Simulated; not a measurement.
# Eu4Pd2Ru6, PBEsol: a self-consistent calculation at fixed positions

Program: an electronic-structure code (development build), plane waves with its own PAW datasets. The cell is a known structure type with other elements put in, at an estimated volume. It was generated, and needn't be a real material.

## Input

Lengths are in Å, energies in eV and positions fractional. Keys for the starting density, mixing and convergence are left out.

```yaml
crystal:
  lattice:
    - [4.13066177, 7.15451414, 0.0]
    - [-4.13066177, 7.15451414, 0.0]
    - [0.0, 0.0, 4.32868428]
  atoms:
    - { symbol: Eu, position: [0.5, 0.5, 0.0] }
    - { symbol: Eu, position: [0.5, 0.0, 0.0] }
    - { symbol: Eu, position: [0.0, 0.5, 0.0] }
    - { symbol: Pd, position: [0.3333, 0.3334, 0.5] }
    - { symbol: Pd, position: [0.6666, 0.6667, 0.5] }
    - { symbol: Ru, position: [0.16376, 0.16376, 0.5] }
    - { symbol: Ru, position: [0.83624, 0.32752, 0.5] }
    - { symbol: Ru, position: [0.67248, 0.16376, 0.5] }
    - { symbol: Ru, position: [0.83624, 0.83624, 0.5] }
    - { symbol: Ru, position: [0.16376, 0.67248, 0.5] }
    - { symbol: Ru, position: [0.32752, 0.83624, 0.5] }
    - { symbol: Eu, position: [0.0, 0.0, 0.0] }
kpoints:
  mp_grid: { grid: [3, 3, 4], shift: [0.0, 0.0, 0.0] }
magnetization:
  spin_polarized: false
scf:
  occupations: { method: fermi_dirac, width: 0.0114 }
  lower_state_search: "off"
hamiltonian:
  pseudopotentials: { kind: paw }
  xc: pbesol
basis:
  ecutwfc: 420
```

## Result

- Free energy: -83340.8983 eV per cell, -6945.0749 eV per atom (its zero depends on the PAW datasets)
- Energy extrapolated to zero smearing: -83340.8298 eV per cell
- Valence electrons: 200
- k-points at the start of the run: 12
- Spin: not polarised

Electrons near each atom are the smooth valence density's integral over a sphere (radii in Å: Eu 1.40, Pd 1.40, Ru 1.40). The spheres may overlap, only waves up to 11 Å⁻¹ are summed, and the values aren't ionic charges.

| Atom | Electrons |
|---|---|
| Eu 1 | 14.69 |
| Eu 2 | 14.69 |
| Eu 3 | 14.69 |
| Pd 4 | 17.58 |
| Pd 5 | 17.58 |
| Ru 6 | 15.38 |
| Ru 7 | 15.38 |
| Ru 8 | 15.38 |
| Ru 9 | 15.38 |
| Ru 10 | 15.38 |
| Ru 11 | 15.38 |
| Eu 12 | 14.72 |

Long-wave Fourier components of the smooth valence density, as its integral over the cell times exp(-iG·r), in electrons:

| h k l | d, Å | Re | Im |
|---|---|---|---|
| 0 1 0 | 7.154 | -0.15 | 0.01 |
| 1 0 0 | 7.154 | -0.15 | -0.01 |
| 1 1 0 | 7.154 | -0.14 | 0.00 |
| 0 0 1 | 4.329 | -53.4 | 0.00 |
| 1 -1 0 | 4.131 | 4.15 | 0.02 |
| 1 2 0 | 4.131 | 4.15 | -0.01 |
| 2 1 0 | 4.131 | 4.15 | 0.01 |
| 0 1 1 | 3.704 | 0.60 | 0.00 |
| 0 1 -1 | 3.704 | 0.60 | 0.00 |
| 1 0 1 | 3.704 | 0.60 | 0.00 |
| 1 0 -1 | 3.704 | 0.60 | 0.00 |
| 1 1 1 | 3.704 | 0.59 | 0.00 |
| 1 1 -1 | 3.704 | 0.59 | 0.00 |
| 0 2 0 | 3.577 | -2.04 | 0.01 |

This state isn't known to be the ground state.
